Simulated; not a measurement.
# Au4In2Yb2, PBE: a self-consistent calculation at fixed positions

Program: an electronic-structure code (development build), plane waves with its own PAW datasets. The cell matches entry 1510437 of the Crystallography Open Database, at 0.985 times its volume per atom.

## Input

Lengths are in Å, energies in eV and positions fractional. Keys for the starting density, mixing and convergence are left out.

```yaml
crystal:
  lattice:
    - [3.41216387, 6.82432774, 3.41216387]
    - [3.41216387, 0.0, 3.41216387]
    - [-3.41216387, 0.0, 3.41216387]
  atoms:
    - { symbol: Au, position: [0.25, 0.25, 0.0] }
    - { symbol: Au, position: [0.75, 0.25, 0.5] }
    - { symbol: Au, position: [0.25, 0.75, 0.5] }
    - { symbol: Au, position: [0.75, 0.75, 0.0] }
    - { symbol: In, position: [0.0, 0.0, 0.0] }
    - { symbol: In, position: [0.5, 0.0, 0.5] }
    - { symbol: Yb, position: [0.0, 0.5, 0.5], spin: 1.0 }
    - { symbol: Yb, position: [0.5, 0.5, 0.0], spin: 1.0 }
kpoints:
  mp_grid: { grid: [3, 5, 4], shift: [0.0, 0.5, 0.0] }
magnetization:
  spin_polarized: true
scf:
  occupations: { method: cold, width: 0.2604 }
hamiltonian:
  pseudopotentials: { kind: paw }
  xc: pbe
basis:
  ecutwfc: 420
```

## Result

- Free energy: -91387.4426 eV per cell, -11423.4303 eV per atom (its zero depends on the PAW datasets)
- Energy extrapolated to zero smearing: -91387.5682 eV per cell
- Valence electrons: 150
- k-points at the start of the run: 31 (the crystal's symmetry wasn't imposed)
- Spin: collinear
- Total spin moment of the cell: about 0.9 μB

Electrons near each atom are the smooth valence density's integral over a sphere (radii in Å: Au 1.40, In 1.40, Yb 1.40). The spheres may overlap, only waves up to 11 Å⁻¹ are summed, and the values aren't ionic charges. The spin moments are the program's own, from other spheres that don't overlap.

| Atom | Electrons | Spin moment, μB |
|---|---|---|
| Au 1 | 17.92 | 0.00 |
| Au 2 | 17.92 | 0.00 |
| Au 3 | 17.92 | 0.00 |
| Au 4 | 17.92 | 0.00 |
| In 5 | 11.50 | 0.00 |
| In 6 | 11.50 | 0.00 |
| Yb 7 | 22.16 | 0.44 |
| Yb 8 | 22.16 | 0.44 |

Long-wave Fourier components of the smooth valence density, as the integral over the cell of the density times exp(-iG·r), in electrons:

| h k l | d, Å | Re | Im |
|---|---|---|---|
| 0 1 0 | 3.940 | -19.2 | 0.00 |
| 1 0 1 | 3.940 | -19.2 | 0.00 |
| 1 0 -1 | 3.940 | -19.2 | 0.00 |
| 2 1 0 | 3.940 | -19.2 | 0.00 |
| 2 0 0 | 3.412 | 0.06 | 0.00 |
| 1 -1 1 | 2.413 | 77.4 | 0.00 |
| 0 0 2 | 2.413 | 77.3 | 0.00 |
| 1 -1 -1 | 2.413 | 77.4 | 0.00 |
| 2 2 0 | 2.413 | 77.4 | 0.00 |
| 3 1 1 | 2.413 | 77.4 | 0.00 |
| 3 1 -1 | 2.413 | 77.4 | 0.00 |
| 1 2 -1 | 2.058 | -14.6 | 0.00 |
| 0 1 2 | 2.058 | -14.6 | 0.00 |
| 0 1 -2 | 2.058 | -14.6 | 0.00 |

This state isn't known to be the ground state.
